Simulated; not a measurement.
# Cr2H2Ce, PBE: a self-consistent calculation at fixed positions

Program: an electronic-structure code (development build), plane waves with its own PAW datasets. The cell is a known structure type with other elements put in, at an estimated volume. It was generated, and needn't be a real material.

## Input

Lengths are in Å, energies in eV and positions fractional. Keys for the starting density, mixing and convergence are left out.

```yaml
crystal:
  lattice:
    - [3.93170523, 0.0, 0.0]
    - [-1.96585261, 3.40495782, 0.0]
    - [0.0, 0.0, 4.01399666]
  atoms:
    - { symbol: Cr, position: [0.3333, 0.6667, 0.5] }
    - { symbol: Cr, position: [0.6666, 0.3333, 0.5] }
    - { symbol: H, position: [0.6667, 0.3333, 0.0] }
    - { symbol: H, position: [0.3334, 0.6667, 0.0] }
    - { symbol: Ce, position: [0.0, 0.0, 0.0] }
kpoints:
  mp_grid: { grid: [5, 5, 5], shift: [0.0, 0.0, 0.5] }
magnetization:
  spin_polarized: true
scf:
  occupations: { method: fermi_dirac }
hamiltonian:
  pseudopotentials: { kind: paw }
  xc: pbe
basis:
  ecutwfc: 420
```

## Result

- Free energy: -13362.1797 eV per cell, -2672.4359 eV per atom (its zero depends on the PAW datasets)
- Energy extrapolated to zero smearing: -13362.1016 eV per cell
- Valence electrons: 42
- k-points at the start of the run: 63 (the crystal's symmetry wasn't imposed)
- Spin: collinear
- Total spin moment of the cell: about 0.0 μB

Electrons near each atom are the smooth valence density's integral over a sphere (radii in Å: Cr 1.40, H 0.66, Ce 1.40). The spheres may overlap, only waves up to 11 Å⁻¹ are summed, and the values aren't ionic charges. The spin moments are the program's own, from other spheres that don't overlap.

| Atom | Electrons | Spin moment, μB |
|---|---|---|
| Cr 1 | 13.95 | 1.04 |
| Cr 2 | 13.95 | -1.04 |
| H 3 | 0.69 | 0.00 |
| H 4 | 0.69 | 0.00 |
| Ce 5 | 9.62 | 0.00 |

Long-wave Fourier components of the smooth valence density, as its integral over the cell times exp(-iG·r), in electrons:

| h k l | d, Å | Re | Im |
|---|---|---|---|
| 0 0 1 | 4.014 | -13.7 | 0.00 |
| 0 1 0 | 3.405 | -5.30 | 0.00 |
| 1 0 0 | 3.405 | -5.30 | 0.00 |
| 1 -1 0 | 3.405 | -5.30 | 0.00 |
| 0 1 1 | 2.597 | 11.2 | 0.00 |
| 0 1 -1 | 2.597 | 11.2 | 0.00 |
| 1 0 1 | 2.597 | 11.3 | 0.00 |
| 1 0 -1 | 2.597 | 11.3 | 0.00 |
| 1 -1 1 | 2.597 | 11.3 | 0.00 |
| 1 -1 -1 | 2.597 | 11.3 | 0.00 |
| 0 0 2 | 2.007 | 15.8 | 0.00 |
| 1 1 0 | 1.966 | 15.0 | 0.00 |
| 1 -2 0 | 1.966 | 15.0 | 0.00 |
| 2 -1 0 | 1.966 | 15.0 | 0.01 |

This state isn't known to be the ground state. An open f shell has many self-consistent states, and a run often ends in a higher one.
